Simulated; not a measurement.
# RbHg4P3, PBE: a self-consistent calculation at fixed positions

Program: an electronic-structure code (development build), plane waves with its own PAW datasets. The cell is a known structure type with other elements put in, then strained and with its atoms displaced. It was generated, and needn't be a real material.

## Input

Lengths are in Å, energies in eV and positions fractional. Keys for the starting density, mixing and convergence are left out.

```yaml
crystal:
  lattice:
    - [4.506037, 0.009038, -0.014019]
    - [0.009038, 4.505885, -0.011958]
    - [-0.034773, -0.029662, 11.123342]
  atoms:
    - { symbol: Rb, position: [0.96027, 0.072745, 0.495868] }
    - { symbol: Hg, position: [0.001679, 0.483589, 0.131659] }
    - { symbol: Hg, position: [0.503119, 0.997577, 0.143303] }
    - { symbol: Hg, position: [0.969134, 0.455031, 0.813871] }
    - { symbol: Hg, position: [0.462416, 0.971693, 0.856806] }
    - { symbol: P, position: [0.510932, 0.508637, 0.295964] }
    - { symbol: P, position: [0.560797, 0.482906, 0.710984] }
    - { symbol: P, position: [0.982169, 0.941422, 0.991294] }
kpoints:
  mp_grid: { grid: [4, 4, 2], shift: [0.5, 0.5, 0.5] }
magnetization:
  spin_polarized: false
scf:
  occupations: { method: fermi_dirac }
  lower_state_search: "off"
hamiltonian:
  pseudopotentials: { kind: paw }
  xc: pbe
basis:
  ecutwfc: 420
```

## Result

- Free energy: -60786.2343 eV per cell, -7598.2793 eV per atom (its zero depends on the PAW datasets)
- Energy extrapolated to zero smearing: -60786.2261 eV per cell
- Valence electrons: 104
- k-points at the start of the run: 16
- Spin: not polarised

Electrons near each atom are the smooth valence density's integral over a sphere (radii in Å: Rb 1.40, Hg 1.40, P 1.39). The spheres may overlap, only waves up to 11 Å⁻¹ are summed, and the values aren't ionic charges.

| Atom | Electrons |
|---|---|
| Rb 1 | 7.43 |
| Hg 2 | 18.54 |
| Hg 3 | 18.53 |
| Hg 4 | 18.76 |
| Hg 5 | 18.57 |
| P 6 | 4.12 |
| P 7 | 4.63 |
| P 8 | 4.38 |

Long-wave Fourier components of the smooth valence density, as its integral over the cell times exp(-iG·r), in electrons:

| h k l | d, Å | Re | Im |
|---|---|---|---|
| 0 0 1 | 11.123 | 38.3 | 3.58 |
| 0 0 2 | 5.561 | -17.2 | -3.72 |
| 1 0 0 | 4.506 | 2.86 | 2.81 |
| 0 1 0 | 4.506 | 2.37 | -4.74 |
| 1 0 -1 | 4.185 | -2.92 | -5.50 |
| 0 1 -1 | 4.184 | 0.90 | 5.25 |
| 0 1 1 | 4.168 | 3.25 | 0.24 |
| 1 0 1 | 4.167 | -4.29 | 0.58 |
| 0 0 3 | 3.708 | -50.0 | -14.3 |
| 1 0 -2 | 3.512 | 4.98 | 2.84 |
| 0 1 -2 | 3.510 | 15.8 | -3.35 |
| 0 1 2 | 3.492 | 13.7 | 5.30 |
| 1 0 2 | 3.490 | 8.12 | -4.03 |
| 1 1 0 | 3.192 | -39.7 | -13.3 |

This state isn't known to be the ground state.
